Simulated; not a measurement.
# Tm2O2I2, PBEsol: a self-consistent calculation at fixed positions

Program: an electronic-structure code (development build), plane waves with its own PAW datasets. The cell matches entry 9009188 of the Crystallography Open Database, at 1.019 times its volume per atom.

## Input

Lengths are in Å, energies in eV and positions fractional. Keys for the starting density, mixing and convergence are left out.

```yaml
crystal:
  lattice:
    - [3.919534, 0.0, 0.0]
    - [0.0, 3.919534, 0.0]
    - [0.0, 0.0, 9.241849]
  atoms:
    - { symbol: Tm, position: [0.0, 0.5, 0.125] }
    - { symbol: Tm, position: [0.5, 0.0, 0.875] }
    - { symbol: O, position: [0.0, 0.0, 0.0] }
    - { symbol: O, position: [0.5, 0.5, 0.0] }
    - { symbol: I, position: [0.0, 0.5, 0.68] }
    - { symbol: I, position: [0.5, 0.0, 0.32] }
kpoints:
  mp_grid: { grid: [5, 5, 2], shift: [0.5, 0.5, 0.0] }
magnetization:
  spin_polarized: false
scf:
  occupations: { method: fermi_dirac }
  lower_state_search: "off"
hamiltonian:
  pseudopotentials: { kind: paw }
  xc: pbesol
basis:
  ecutwfc: 420
```

## Result

- Free energy: -41585.8265 eV per cell, -6930.9711 eV per atom (its zero depends on the PAW datasets)
- Energy extrapolated to zero smearing: -41585.3848 eV per cell
- Valence electrons: 92
- k-points at the start of the run: 12
- Spin: not polarised

Electrons near each atom are the smooth valence density's integral over a sphere (radii in Å: Tm 1.40, O 0.95, I 1.40). The spheres may overlap, only waves up to 11 Å⁻¹ are summed, and the values aren't ionic charges.

| Atom | Electrons |
|---|---|
| Tm 1 | 20.90 |
| Tm 2 | 20.90 |
| O 3 | 5.65 |
| O 4 | 5.65 |
| I 5 | 15.08 |
| I 6 | 15.08 |

Long-wave Fourier components of the smooth valence density, as its integral over the cell times exp(-iG·r), in electrons:

| h k l | d, Å | Re | Im |
|---|---|---|---|
| 0 0 1 | 9.242 | 28.9 | 0.00 |
| 0 0 2 | 4.621 | -6.12 | 0.00 |
| 0 1 1 | 3.608 | 0.00 | 3.20 |
| 0 1 -1 | 3.608 | 0.00 | -3.20 |
| 1 0 1 | 3.608 | 0.00 | -3.20 |
| 1 0 -1 | 3.608 | 0.00 | 3.20 |
| 0 0 3 | 3.081 | 6.56 | 0.00 |
| 0 1 2 | 2.989 | 0.00 | 46.9 |
| 0 1 -2 | 2.989 | 0.00 | -46.9 |
| 1 0 2 | 2.989 | 0.00 | -46.9 |
| 1 0 -2 | 2.989 | 0.00 | 46.9 |
| 1 1 0 | 2.772 | -40.1 | 0.00 |
| 1 -1 0 | 2.772 | -40.1 | 0.00 |
| 1 1 1 | 2.655 | -4.66 | 0.00 |

This state isn't known to be the ground state.
